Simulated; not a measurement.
# Zn, PBE: a self-consistent calculation at fixed positions

Program: an electronic-structure code (development build), plane waves with its own PAW datasets. The system is an isolated atom, molecule or cluster in a periodic box.

## Input

Lengths are in Å, energies in eV and positions fractional. Keys for the starting density, mixing and convergence are left out.

```yaml
crystal:
  lattice:
    - [10.929663, 0.0, 0.0]
    - [0.0, 11.022281, 0.0]
    - [0.0, 0.0, 10.949926]
  atoms:
    - { symbol: Zn, position: [0.145719, 0.833627, 0.09277] }
kpoints:
  mp_grid: { grid: [1, 1, 1], shift: [0.0, 0.0, 0.0] }
magnetization:
  spin_polarized: false
scf:
  occupations: { method: fermi_dirac }
  lower_state_search: "off"
hamiltonian:
  pseudopotentials: { kind: paw }
  xc: pbe
basis:
  ecutwfc: 420
```

## Result

- Free energy: -3317.9235 eV per cell, -3317.9235 eV per atom (its zero depends on the PAW datasets)
- Energy extrapolated to zero smearing: -3317.9235 eV per cell
- Valence electrons: 12
- k-points at the start of the run: 1
- Spin: not polarised

Electrons near each atom are the smooth valence density's integral over a sphere (radii in Å: Zn 1.40). The spheres may overlap, only waves up to 11 Å⁻¹ are summed, and the values aren't ionic charges.

| Atom | Electrons |
|---|---|
| Zn 1 | 10.82 |

Long-wave Fourier components of the smooth valence density, as its integral over the cell times exp(-iG·r), in electrons:

| h k l | d, Å | Re | Im |
|---|---|---|---|
| 0 1 0 | 11.022 | 5.82 | 10.0 |
| 0 0 1 | 10.950 | 9.67 | -6.38 |
| 1 0 0 | 10.930 | 7.06 | -9.19 |
| 0 1 1 | 7.768 | 10.0 | 5.01 |
| 0 1 -1 | 7.768 | -0.64 | 11.2 |
| 1 1 0 | 7.761 | 11.1 | 1.45 |
| 1 -1 0 | 7.761 | -4.27 | -10.4 |
| 1 0 1 | 7.736 | 0.81 | -11.2 |
| 1 0 -1 | 7.736 | 10.6 | -3.66 |
| 1 1 1 | 6.332 | 9.78 | -4.76 |
| 1 1 -1 | 6.332 | 8.23 | 7.11 |
| 1 -1 1 | 6.332 | -8.99 | -6.12 |
| 1 -1 -1 | 6.332 | 2.08 | -10.7 |
| 0 2 0 | 5.511 | -5.25 | 9.18 |

This state isn't known to be the ground state.
